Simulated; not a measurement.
# SrZr, a composed functional: a self-consistent calculation at fixed positions

Program: an electronic-structure code (development build), plane waves with its own PAW datasets. The system is an isolated atom, molecule or cluster in a periodic box.

## Input

Lengths are in Å, energies in eV and positions fractional. Keys for the starting density, mixing and convergence are left out.

```yaml
crystal:
  lattice:
    - [12.7273, 0.0, 0.0]
    - [0.0, 12.7273, 0.0]
    - [0.0, 0.0, 12.7273]
  atoms:
    - { symbol: Sr, position: [0.5, 0.5, 0.3635564], spin: 1.0 }
    - { symbol: Zr, position: [0.5, 0.5, 0.6364436], spin: 1.0 }
kpoints:
  mp_grid: { grid: [1, 1, 1], shift: [0.0, 0.0, 0.0] }
magnetization:
  spin_polarized: true
scf:
  occupations: { method: fermi_dirac, width: 0.0476 }
hamiltonian:
  pseudopotentials: { kind: paw }
  xc:
    exchange: { pbe: { weight: 1.0, kappa: 0.936, mu: 0.2797 } }
    correlation: { pbe: { weight: 1.0, beta: 0.0776 } }
basis:
  ecutwfc: 420
```

## Result

- Free energy: -7793.0114 eV per cell, -3896.5057 eV per atom (its zero depends on the PAW datasets)
- Energy extrapolated to zero smearing: -7793.0103 eV per cell
- Valence electrons: 22
- k-points at the start of the run: 1
- Spin: collinear
- Total spin moment of the cell: about 4.0 μB

Electrons near each atom are the smooth valence density's integral over a sphere (radii in Å: Sr 1.40, Zr 1.40). The spheres may overlap, only waves up to 11 Å⁻¹ are summed, and the values aren't ionic charges. The spin moments are the program's own, from other spheres that don't overlap.

| Atom | Electrons | Spin moment, μB |
|---|---|---|
| Sr 1 | 7.92 | 0.15 |
| Zr 2 | 9.92 | 2.15 |

Long-wave Fourier components of the smooth valence density, as its integral over the cell times exp(-iG·r), in electrons:

| h k l | d, Å | Re | Im |
|---|---|---|---|
| 0 0 1 | 12.727 | -13.7 | 1.69 |
| 0 1 0 | 12.727 | -20.8 | 0.00 |
| 1 0 0 | 12.727 | -20.8 | 0.00 |
| 0 1 1 | 9.000 | 13.0 | -1.65 |
| 0 1 -1 | 9.000 | 13.0 | 1.65 |
| 1 0 1 | 9.000 | 13.0 | -1.65 |
| 1 0 -1 | 9.000 | 13.0 | 1.65 |
| 1 1 0 | 9.000 | 19.7 | 0.00 |
| 1 -1 0 | 9.000 | 19.7 | 0.00 |
| 1 1 1 | 7.348 | -12.3 | 1.60 |
| 1 1 -1 | 7.348 | -12.3 | -1.60 |
| 1 -1 1 | 7.348 | -12.3 | 1.60 |
| 1 -1 -1 | 7.348 | -12.3 | -1.60 |
| 0 0 2 | 6.364 | -2.18 | -2.18 |

This state isn't known to be the ground state.
